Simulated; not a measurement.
# LiN6B3Eu4, PBE: a self-consistent calculation at fixed positions

Program: an electronic-structure code (development build), plane waves with its own PAW datasets. The cell matches entry 8103448 of the Crystallography Open Database, at 1.012 times its volume per atom.

## Input

Lengths are in Å, energies in eV and positions fractional. Keys for the starting density, mixing and convergence are left out.

```yaml
crystal:
  lattice:
    - [-3.726903, 3.726903, 3.726903]
    - [3.726903, -3.726903, 3.726903]
    - [3.726903, 3.726903, -3.726903]
  atoms:
    - { symbol: Li, position: [0.0, 0.0, 0.0] }
    - { symbol: "N", position: [0.0, 0.316, 0.316] }
    - { symbol: "N", position: [0.316, 0.0, 0.316] }
    - { symbol: "N", position: [0.0, 0.684, 0.684] }
    - { symbol: "N", position: [0.684, 0.0, 0.684] }
    - { symbol: "N", position: [0.316, 0.316, 0.0] }
    - { symbol: "N", position: [0.684, 0.684, 0.0] }
    - { symbol: B, position: [0.0, 0.5, 0.5] }
    - { symbol: B, position: [0.5, 0.0, 0.5] }
    - { symbol: B, position: [0.5, 0.5, 0.0] }
    - { symbol: Eu, position: [0.5, 0.5, 0.5] }
    - { symbol: Eu, position: [0.5, 0.0, 0.0] }
    - { symbol: Eu, position: [0.0, 0.0, 0.5] }
    - { symbol: Eu, position: [0.0, 0.5, 0.0] }
kpoints:
  mp_grid: { grid: [4, 4, 4], shift: [0.0, 0.0, 0.0] }
magnetization:
  spin_polarized: false
scf:
  occupations: { method: fermi_dirac }
  lower_state_search: "off"
hamiltonian:
  pseudopotentials: { kind: paw }
  xc: pbe
basis:
  ecutwfc: 420
```

## Result

- Free energy: -38030.6004 eV per cell, -2716.4715 eV per atom (its zero depends on the PAW datasets)
- Energy extrapolated to zero smearing: -38028.9179 eV per cell
- Valence electrons: 110
- k-points at the start of the run: 8
- Spin: not polarised

Electrons near each atom are the smooth valence density's integral over a sphere (radii in Å: Li 1.40, N 1.02, B 1.15, Eu 1.40). The spheres may overlap, only waves up to 11 Å⁻¹ are summed, and the values aren't ionic charges.

| Atom | Electrons |
|---|---|
| Li 1 | 2.80 |
| N 2 | 5.03 |
| N 3 | 5.03 |
| N 4 | 5.03 |
| N 5 | 5.03 |
| N 6 | 5.03 |
| N 7 | 5.03 |
| B 8 | 4.20 |
| B 9 | 4.20 |
| B 10 | 4.20 |
| Eu 11 | 14.75 |
| Eu 12 | 14.75 |
| Eu 13 | 14.75 |
| Eu 14 | 14.75 |

Long-wave Fourier components of the smooth valence density, as its integral over the cell times exp(-iG·r), in electrons:

| h k l | d, Å | Re | Im |
|---|---|---|---|
| 1 0 0 | 5.271 | 2.01 | 0.00 |
| 0 0 1 | 5.271 | 2.01 | 0.00 |
| 0 1 0 | 5.271 | 2.01 | 0.00 |
| 0 1 -1 | 5.271 | 2.01 | 0.00 |
| 1 0 -1 | 5.271 | 2.01 | 0.00 |
| 1 -1 0 | 5.271 | 2.01 | 0.00 |
| 1 1 -1 | 3.727 | -27.9 | 0.00 |
| 1 -1 1 | 3.727 | -27.9 | 0.00 |
| 1 -1 -1 | 3.727 | -27.9 | 0.00 |
| 0 2 -1 | 3.043 | -10.0 | 0.00 |
| 1 0 1 | 3.043 | -10.0 | 0.00 |
| 1 1 0 | 3.043 | -10.0 | 0.00 |
| 1 1 -2 | 3.043 | -10.0 | 0.00 |
| 2 0 -1 | 3.043 | -10.0 | 0.00 |

This state isn't known to be the ground state.
